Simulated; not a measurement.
# Sm2Te6, PBE: a self-consistent calculation at fixed positions

Program: an electronic-structure code (development build), plane waves with its own PAW datasets. The cell is strained, with displaced atoms. It was generated, and needn't be a real material.

## Input

Lengths are in Å, energies in eV and positions fractional. Keys for the starting density, mixing and convergence are left out.

```yaml
crystal:
  lattice:
    - [4.317963, 0.042569, 0.080481]
    - [2.032903, -12.820166, 0.108556]
    - [-0.080717, 0.023134, -4.355156]
  atoms:
    - { symbol: Sm, position: [0.162747, 0.663421, 0.730091] }
    - { symbol: Sm, position: [0.830101, 0.340878, 0.228197] }
    - { symbol: Te, position: [0.305504, 0.412176, 0.741472] }
    - { symbol: Te, position: [0.705858, 0.595562, 0.240051] }
    - { symbol: Te, position: [0.441088, 0.140434, 0.238284] }
    - { symbol: Te, position: [0.562546, 0.853554, 0.754019] }
    - { symbol: Te, position: [0.057364, 0.864215, 0.25164] }
    - { symbol: Te, position: [0.918101, 0.15017, 0.759238] }
kpoints:
  mp_grid: { grid: [4, 2, 4], shift: [0.0, 0.5, 0.5] }
magnetization:
  spin_polarized: true
scf:
  occupations: { method: fermi_dirac }
hamiltonian:
  pseudopotentials: { kind: paw }
  xc: pbe
basis:
  ecutwfc: 420
```

## Result

- Free energy: -58375.7132 eV per cell, -7296.9642 eV per atom (its zero depends on the PAW datasets)
- Energy extrapolated to zero smearing: -58375.4590 eV per cell
- Valence electrons: 128
- k-points at the start of the run: 16
- Spin: collinear
- Total spin moment of the cell: about 0.0 μB

Electrons near each atom are the smooth valence density's integral over a sphere (radii in Å: Sm 1.40, Te 1.40). The spheres may overlap, only waves up to 11 Å⁻¹ are summed, and the values aren't ionic charges. The spin moments are the program's own, from other spheres that don't overlap.

| Atom | Electrons | Spin moment, μB |
|---|---|---|
| Sm 1 | 13.72 | -5.46 |
| Sm 2 | 13.71 | 5.46 |
| Te 3 | 14.19 | -0.07 |
| Te 4 | 14.19 | 0.07 |
| Te 5 | 14.03 | -0.03 |
| Te 6 | 14.05 | 0.03 |
| Te 7 | 14.03 | 0.03 |
| Te 8 | 14.06 | -0.03 |

Long-wave Fourier components of the smooth valence density, as its integral over the cell times exp(-iG·r), in electrons:

| h k l | d, Å | Re | Im |
|---|---|---|---|
| 0 1 0 | 12.839 | -3.78 | 0.34 |
| 0 2 0 | 6.420 | -13.1 | 0.08 |
| 0 0 1 | 4.353 | 2.01 | 0.05 |
| 0 3 0 | 4.280 | -16.3 | 0.49 |
| 1 0 0 | 4.269 | 3.38 | 2.44 |
| 1 1 0 | 4.242 | 5.01 | 0.99 |
| 0 1 -1 | 4.136 | 6.78 | -1.56 |
| 0 1 1 | 4.108 | -5.01 | -4.04 |
| 1 -1 0 | 3.884 | -4.84 | -0.14 |
| 1 2 0 | 3.823 | -2.97 | -1.49 |
| 0 2 -1 | 3.622 | 1.39 | 2.24 |
| 0 2 1 | 3.584 | -2.22 | -2.19 |
| 1 -2 0 | 3.337 | -10.5 | -2.40 |
| 1 3 0 | 3.272 | -7.95 | 3.34 |

This state isn't known to be the ground state. An open f shell has many self-consistent states, and a run often ends in a higher one.
